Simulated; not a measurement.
# Tl4Ca2O8F, PBE: a self-consistent calculation at fixed positions

Program: an electronic-structure code (development build), plane waves with its own PAW datasets. The cell is a crystal's, with a point defect. It was generated, and needn't be a real material.

## Input

Lengths are in Å, energies in eV and positions fractional. Keys for the starting density, mixing and convergence are left out.

```yaml
crystal:
  lattice:
    - [3.380813, 0.011091, -0.024386]
    - [1.672027, -5.52233, -0.019907]
    - [0.076842, -0.014668, -10.533042]
  atoms:
    - { symbol: Tl, position: [0.350699, 0.266886, 0.912846] }
    - { symbol: Tl, position: [0.66455, 0.713739, 0.434331] }
    - { symbol: Tl, position: [0.603662, 0.74006, 0.086598] }
    - { symbol: Tl, position: [0.405072, 0.255152, 0.570644] }
    - { symbol: Ca, position: [0.159282, 0.762747, 0.751924] }
    - { symbol: Ca, position: [0.859476, 0.231025, 0.253603] }
    - { symbol: O, position: [0.267241, 0.428663, 0.366601] }
    - { symbol: O, position: [0.703427, 0.591011, 0.88227] }
    - { symbol: O, position: [0.739762, 0.595815, 0.633529] }
    - { symbol: O, position: [0.308904, 0.439135, 0.129982] }
    - { symbol: O, position: [0.009731, 0.991288, 0.994567] }
    - { symbol: O, position: [0.008849, 0.998209, 0.502159] }
    - { symbol: O, position: [0.436126, 0.091735, 0.758317] }
    - { symbol: O, position: [0.529527, 0.901712, 0.246812] }
    - { symbol: F, position: [0.794447, 0.416901, 0.755689] }
kpoints:
  mp_grid: { grid: [6, 3, 2], shift: [0.0, 0.0, 0.5] }
magnetization:
  spin_polarized: false
scf:
  occupations: { method: fermi_dirac }
  lower_state_search: "off"
hamiltonian:
  pseudopotentials: { kind: paw }
  xc: pbe
basis:
  ecutwfc: 420
```

## Result

- Free energy: -54747.7393 eV per cell, -3649.8493 eV per atom (its zero depends on the PAW datasets)
- Energy extrapolated to zero smearing: -54747.6705 eV per cell
- Valence electrons: 127
- k-points at the start of the run: 18
- Spin: not polarised

Electrons near each atom are the smooth valence density's integral over a sphere (radii in Å: Tl 1.40, Ca 1.40, O 0.95, F 0.96). The spheres may overlap, only waves up to 11 Å⁻¹ are summed, and the values aren't ionic charges.

| Atom | Electrons |
|---|---|
| Tl 1 | 11.47 |
| Tl 2 | 11.31 |
| Tl 3 | 11.52 |
| Tl 4 | 11.27 |
| Ca 5 | 8.65 |
| Ca 6 | 8.56 |
| O 7 | 5.56 |
| O 8 | 5.59 |
| O 9 | 5.63 |
| O 10 | 5.54 |
| O 11 | 5.53 |
| O 12 | 5.56 |
| O 13 | 5.73 |
| O 14 | 5.70 |
| F 15 | 6.79 |

Long-wave Fourier components of the smooth valence density, as its integral over the cell times exp(-iG·r), in electrons:

| h k l | d, Å | Re | Im |
|---|---|---|---|
| 0 0 1 | 10.532 | -0.23 | 7.11 |
| 0 1 0 | 5.528 | -7.40 | -1.17 |
| 0 0 2 | 5.266 | -0.35 | 1.18 |
| 0 1 1 | 4.900 | 5.24 | -3.08 |
| 0 1 -1 | 4.889 | -4.30 | 4.57 |
| 0 1 2 | 3.818 | 7.57 | 2.45 |
| 0 1 -2 | 3.807 | 0.63 | 4.97 |
| 0 0 3 | 3.511 | -5.81 | -4.06 |
| 1 0 0 | 3.239 | -15.0 | 4.12 |
| 1 1 0 | 3.227 | -11.9 | -6.49 |
| 1 0 1 | 3.107 | 1.70 | -1.33 |
| 1 1 1 | 3.098 | 0.62 | -2.34 |
| 1 0 -1 | 3.084 | -4.93 | -4.55 |
| 1 1 -1 | 3.073 | 2.50 | -1.89 |

This state isn't known to be the ground state.
